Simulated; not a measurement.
# Re4O8, a composed functional: a self-consistent calculation at fixed positions

Program: an electronic-structure code (development build), plane waves with its own PAW datasets. The cell is a known structure type with other elements put in, at an estimated volume. It was generated, and needn't be a real material.

## Input

Lengths are in Å, energies in eV and positions fractional. Keys for the starting density, mixing and convergence are left out.

```yaml
crystal:
  lattice:
    - [2.85592718, 0.0, 4.54074744]
    - [0.0, 4.53230434, 0.0]
    - [-2.9051819, 0.0, 4.54074744]
  atoms:
    - { symbol: Re, position: [0.2389, 0.97981, 0.78756] }
    - { symbol: Re, position: [0.7611, 0.47981, 0.71244] }
    - { symbol: Re, position: [0.7611, 0.02019, 0.21244] }
    - { symbol: Re, position: [0.2389, 0.52019, 0.28756] }
    - { symbol: O, position: [0.1043, 0.2122, 0.1012] }
    - { symbol: O, position: [0.8957, 0.7122, 0.3988] }
    - { symbol: O, position: [0.8957, 0.7878, 0.8988] }
    - { symbol: O, position: [0.1043, 0.2878, 0.6012] }
    - { symbol: O, position: [0.4058, 0.707, 0.896] }
    - { symbol: O, position: [0.5942, 0.207, 0.604] }
    - { symbol: O, position: [0.5942, 0.293, 0.104] }
    - { symbol: O, position: [0.4058, 0.793, 0.396] }
kpoints:
  mp_grid: { grid: [4, 4, 4], shift: [0.0, 0.0, 0.5] }
magnetization:
  spin_polarized: false
scf:
  occupations: { method: fermi_dirac, width: 0.0614 }
  lower_state_search: "off"
hamiltonian:
  pseudopotentials: { kind: paw }
  xc: { exchange: { pbe: 0.16, slater: 0.84 }, correlation: vwn5 }
basis:
  ecutwfc: 420
```

## Result

- Free energy: -47118.4120 eV per cell, -3926.5343 eV per atom (its zero depends on the PAW datasets)
- Energy extrapolated to zero smearing: -47118.3715 eV per cell
- Valence electrons: 108
- k-points at the start of the run: 24
- Spin: not polarised

Electrons near each atom are the smooth valence density's integral over a sphere (radii in Å: Re 1.40, O 0.95). The spheres may overlap, only waves up to 11 Å⁻¹ are summed, and the values aren't ionic charges.

| Atom | Electrons |
|---|---|
| Re 1 | 15.09 |
| Re 2 | 15.09 |
| Re 3 | 15.09 |
| Re 4 | 15.09 |
| O 5 | 5.94 |
| O 6 | 5.94 |
| O 7 | 5.94 |
| O 8 | 5.94 |
| O 9 | 5.94 |
| O 10 | 5.94 |
| O 11 | 5.94 |
| O 12 | 5.94 |

Long-wave Fourier components of the smooth valence density, as its integral over the cell times exp(-iG·r), in electrons:

| h k l | d, Å | Re | Im |
|---|---|---|---|
| 1 0 0 | 4.853 | 2.49 | 0.00 |
| 0 1 1 | 3.320 | 7.96 | 0.00 |
| 0 1 -1 | 3.320 | 7.96 | 0.00 |
| 1 1 0 | 3.312 | 3.46 | 0.00 |
| 1 -1 0 | 3.312 | -3.46 | 0.00 |
| 1 1 1 | 3.208 | 36.8 | 0.00 |
| 1 -1 1 | 3.208 | 36.8 | 0.00 |
| 1 0 2 | 2.686 | 11.0 | 0.00 |
| 0 0 2 | 2.438 | -14.2 | 0.00 |
| 1 1 -1 | 2.431 | -16.4 | 0.00 |
| 1 -1 -1 | 2.431 | -16.4 | 0.00 |
| 2 0 0 | 2.426 | -15.6 | 0.00 |
| 1 1 2 | 2.311 | -2.64 | 0.00 |
| 1 -1 2 | 2.311 | 2.64 | 0.00 |

This state isn't known to be the ground state.
